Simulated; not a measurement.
# Zn2P4K8, r2SCAN: a self-consistent calculation at fixed positions

Program: an electronic-structure code (development build), plane waves with its own PAW datasets. The cell is a slab in vacuum. It was generated, and needn't be a real material.

## Input

Lengths are in Å, energies in eV and positions fractional. Keys for the starting density, mixing and convergence are left out.

```yaml
crystal:
  lattice:
    - [5.712859, 0.0, 0.0]
    - [-2.892172, -4.872377, 0.0]
    - [0.0, 0.0, 32.73550645]
  atoms:
    - { symbol: Zn, position: [0.202272, 0.779904, 0.41457441] }
    - { symbol: Zn, position: [0.575305, 0.490133, 0.6780002] }
    - { symbol: P, position: [0.272582, 0.835177, 0.48586825] }
    - { symbol: P, position: [0.55119, 0.446695, 0.7403431] }
    - { symbol: P, position: [0.224058, 0.764421, 0.3484407] }
    - { symbol: P, position: [0.585867, 0.471527, 0.6098638] }
    - { symbol: K, position: [0.860046, 0.115628, 0.45958074] }
    - { symbol: K, position: [0.180401, 0.780608, 0.72851308] }
    - { symbol: K, position: [0.581029, 0.429546, 0.38030284] }
    - { symbol: K, position: [0.853471, 0.136078, 0.63843924] }
    - { symbol: K, position: [0.876125, 0.087783, 0.31854765] }
    - { symbol: K, position: [0.223269, 0.799765, 0.58028787] }
    - { symbol: K, position: [0.203962, 0.751615, 0.2596569] }
    - { symbol: K, position: [0.540175, 0.460895, 0.51727453] }
kpoints:
  mp_grid: { grid: [4, 4, 1], shift: [0.5, 0.0, 0.0] }
magnetization:
  spin_polarized: false
scf:
  occupations: { method: fermi_dirac }
  lower_state_search: "off"
hamiltonian:
  pseudopotentials: { kind: paw }
  xc: r2scan
efield:
  axis: 3
  dipole_correction: true
  amplitude: -0.294
basis:
  ecutwfc: 500
```

## Result

- Free energy: -22032.1372 eV per cell, -1573.7241 eV per atom (its zero depends on the PAW datasets)
- Energy extrapolated to zero smearing: -22032.0296 eV per cell
- Valence electrons: 116
- k-points at the start of the run: 8
- Spin: not polarised

Electrons near each atom are the smooth valence density's integral over a sphere (radii in Å: Zn 1.40, P 1.39, K 1.40). The spheres may overlap, only waves up to 11 Å⁻¹ are summed, and the values aren't ionic charges.

| Atom | Electrons |
|---|---|
| Zn 1 | 11.40 |
| Zn 2 | 11.66 |
| P 3 | 4.34 |
| P 4 | 4.44 |
| P 5 | 4.50 |
| P 6 | 4.43 |
| K 7 | 7.85 |
| K 8 | 7.83 |
| K 9 | 7.84 |
| K 10 | 7.83 |
| K 11 | 7.83 |
| K 12 | 7.84 |
| K 13 | 7.84 |
| K 14 | 7.86 |

Long-wave Fourier components of the smooth valence density, as its integral over the cell times exp(-iG·r), in electrons:

| h k l | d, Å | Re | Im |
|---|---|---|---|
| 0 0 1 | 32.736 | -70.6 | 3.98 |
| 0 0 2 | 16.368 | -5.21 | 1.69 |
| 0 0 3 | 10.912 | 25.9 | -11.3 |
| 0 0 4 | 8.184 | -2.02 | 12.7 |
| 0 0 5 | 6.547 | -7.00 | -5.29 |
| 0 0 6 | 5.456 | -4.42 | -0.88 |
| 1 -1 0 | 4.944 | -9.67 | -15.1 |
| 1 0 0 | 4.913 | -5.98 | -8.28 |
| 1 -1 1 | 4.889 | 12.9 | 21.5 |
| 1 -1 -1 | 4.889 | -2.65 | -6.46 |
| 0 1 0 | 4.872 | -7.15 | 16.6 |
| 1 0 1 | 4.858 | -3.65 | -10.1 |
| 1 0 -1 | 4.858 | 13.2 | 16.2 |
| 0 1 1 | 4.819 | 7.94 | -20.8 |

This state isn't known to be the ground state.
